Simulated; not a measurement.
# C2H6, PBE: a self-consistent calculation at fixed positions

Program: an electronic-structure code (development build), plane waves with its own PAW datasets. The system is an isolated atom, molecule or cluster in a periodic box.

## Input

Lengths are in Å, energies in eV and positions fractional. Keys for the starting density, mixing and convergence are left out.

```yaml
crystal:
  lattice:
    - [13.145797, 0.0, 0.0]
    - [0.0, 12.75607, 0.0]
    - [0.0, 0.0, 13.416527]
  atoms:
    - { symbol: C, position: [0.520310335, 0.476429254, 0.5496551] }
    - { symbol: C, position: [0.481311922, 0.516050024, 0.455519818] }
    - { symbol: H, position: [0.52838306, 0.536795892, 0.604838814] }
    - { symbol: H, position: [0.596700699, 0.441095161, 0.539137965] }
    - { symbol: H, position: [0.474699269, 0.415621022, 0.577885521] }
    - { symbol: H, position: [0.403299301, 0.539603897, 0.464691104] }
    - { symbol: H, position: [0.484377834, 0.459072019, 0.395161186] }
    - { symbol: H, position: [0.524375411, 0.584378978, 0.429909091] }
kpoints:
  mp_grid: { grid: [1, 1, 1], shift: [0.0, 0.0, 0.0] }
magnetization:
  spin_polarized: false
scf:
  occupations: { method: fermi_dirac }
  lower_state_search: "off"
hamiltonian:
  pseudopotentials: { kind: paw }
  xc: pbe
basis:
  ecutwfc: 420
```

## Result

- Free energy: -598.6972 eV per cell, -74.8371 eV per atom (its zero depends on the PAW datasets)
- Energy extrapolated to zero smearing: -598.6972 eV per cell
- Valence electrons: 14
- k-points at the start of the run: 1
- Spin: not polarised

Electrons near each atom are the smooth valence density's integral over a sphere (radii in Å: C 1.06, H 0.66). The spheres may overlap, only waves up to 11 Å⁻¹ are summed, and the values aren't ionic charges.

| Atom | Electrons |
|---|---|
| C 1 | 4.78 |
| C 2 | 4.75 |
| H 3 | 0.90 |
| H 4 | 0.86 |
| H 5 | 0.93 |
| H 6 | 0.90 |
| H 7 | 0.88 |
| H 8 | 0.88 |

Long-wave Fourier components of the smooth valence density, as its integral over the cell times exp(-iG·r), in electrons:

| h k l | d, Å | Re | Im |
|---|---|---|---|
| 0 0 1 | 13.416 | -12.6 | 0.18 |
| 1 0 0 | 13.146 | -13.2 | 0.11 |
| 0 1 0 | 12.756 | -13.1 | -0.32 |
| 1 0 1 | 9.390 | 11.3 | -0.26 |
| 1 0 -1 | 9.390 | 12.5 | 0.08 |
| 0 1 1 | 9.245 | 12.5 | 0.12 |
| 0 1 -1 | 9.245 | 11.3 | 0.44 |
| 1 1 0 | 9.155 | 12.6 | 0.20 |
| 1 -1 0 | 9.155 | 12.2 | -0.38 |
| 1 1 1 | 7.562 | -11.4 | -0.02 |
| 1 1 -1 | 7.562 | -11.5 | -0.35 |
| 1 -1 1 | 7.562 | -9.88 | 0.45 |
| 1 -1 -1 | 7.562 | -12.0 | 0.19 |
| 0 0 2 | 6.708 | 9.16 | -0.28 |

This state isn't known to be the ground state.
